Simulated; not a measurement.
# Al7Sb7RbHgF3, PBE: a self-consistent calculation at fixed positions

Program: an electronic-structure code (development build), plane waves with its own PAW datasets. The cell is a stack of two films. It was generated, and needn't be a real material.

## Input

Lengths are in Å, energies in eV and positions fractional. Keys for the starting density, mixing and convergence are left out.

```yaml
crystal:
  lattice:
    - [5.252818, 0.020336, -0.099136]
    - [-0.016908, -4.365844, 0.003832]
    - [-0.410984, -0.019105, 21.794269]
  atoms:
    - { symbol: Al, position: [0.043101, 0.722565, 0.054922] }
    - { symbol: Al, position: [0.546463, 0.221923, 0.166347] }
    - { symbol: Al, position: [0.048676, 0.730138, 0.275438] }
    - { symbol: Al, position: [0.544056, 0.223434, 0.385548] }
    - { symbol: Al, position: [0.049346, 0.724461, 0.496495] }
    - { symbol: Al, position: [0.561597, 0.229422, 0.609916] }
    - { symbol: Al, position: [0.048732, 0.732876, 0.720904] }
    - { symbol: Sb, position: [0.304972, 0.225963, 0.055543] }
    - { symbol: Sb, position: [0.787034, 0.70987, 0.165309] }
    - { symbol: Sb, position: [0.297644, 0.237899, 0.277666] }
    - { symbol: Sb, position: [0.798921, 0.734718, 0.388478] }
    - { symbol: Sb, position: [0.295295, 0.228146, 0.49483] }
    - { symbol: Sb, position: [0.801838, 0.745263, 0.609025] }
    - { symbol: Sb, position: [0.305924, 0.22257, 0.71683] }
    - { symbol: Rb, position: [0.413936, 0.957147, 0.839311] }
    - { symbol: Hg, position: [0.913574, 0.461161, 0.928938] }
    - { symbol: F, position: [0.915122, 0.446289, 0.839613] }
    - { symbol: F, position: [0.920168, 0.961858, 0.929639] }
    - { symbol: F, position: [0.414732, 0.45744, 0.927943] }
kpoints:
  mp_grid: { grid: [4, 4, 1], shift: [0.5, 0.0, 0.0] }
magnetization:
  spin_polarized: false
scf:
  occupations: { method: gaussian, width: 0.0343 }
  lower_state_search: "off"
hamiltonian:
  pseudopotentials: { kind: paw }
  xc: pbe
basis:
  ecutwfc: 420
```

## Result

- Free energy: -68657.1224 eV per cell, -3613.5328 eV per atom (its zero depends on the PAW datasets)
- Energy extrapolated to zero smearing: -68657.1204 eV per cell
- Valence electrons: 176
- k-points at the start of the run: 8
- Spin: not polarised

Electrons near each atom are the smooth valence density's integral over a sphere (radii in Å: Al 1.40, Sb 1.40, Rb 1.40, Hg 1.40, F 0.96). The spheres may overlap, only waves up to 11 Å⁻¹ are summed, and the values aren't ionic charges.

| Atom | Electrons |
|---|---|
| Al 1 | 1.93 |
| Al 2 | 2.16 |
| Al 3 | 2.10 |
| Al 4 | 2.15 |
| Al 5 | 2.14 |
| Al 6 | 2.13 |
| Al 7 | 1.97 |
| Sb 8 | 13.19 |
| Sb 9 | 13.32 |
| Sb 10 | 13.34 |
| Sb 11 | 13.32 |
| Sb 12 | 13.31 |
| Sb 13 | 13.32 |
| Sb 14 | 13.30 |
| Rb 15 | 7.49 |
| Hg 16 | 18.63 |
| F 17 | 6.71 |
| F 18 | 6.66 |
| F 19 | 6.62 |

Long-wave Fourier components of the smooth valence density, as its integral over the cell times exp(-iG·r), in electrons:

| h k l | d, Å | Re | Im |
|---|---|---|---|
| 0 0 1 | 21.783 | 12.9 | 5.73 |
| 0 0 2 | 10.891 | 10.4 | 14.0 |
| 0 0 3 | 7.261 | 1.72 | 18.5 |
| 0 0 4 | 5.446 | -11.7 | 19.5 |
| 1 0 0 | 5.250 | 10.8 | -3.56 |
| 1 0 -1 | 5.148 | 7.87 | -4.81 |
| 1 0 1 | 5.061 | 12.8 | 6.14 |
| 1 0 -2 | 4.801 | 12.8 | -6.63 |
| 1 0 2 | 4.661 | 6.23 | 15.9 |
| 0 1 0 | 4.366 | -13.7 | -14.9 |
| 0 0 5 | 4.356 | -18.8 | 6.81 |
| 1 0 -3 | 4.333 | 19.1 | -21.1 |
| 0 1 1 | 4.282 | -7.96 | -13.5 |
| 0 1 -1 | 4.279 | -21.5 | -6.38 |

This state isn't known to be the ground state.
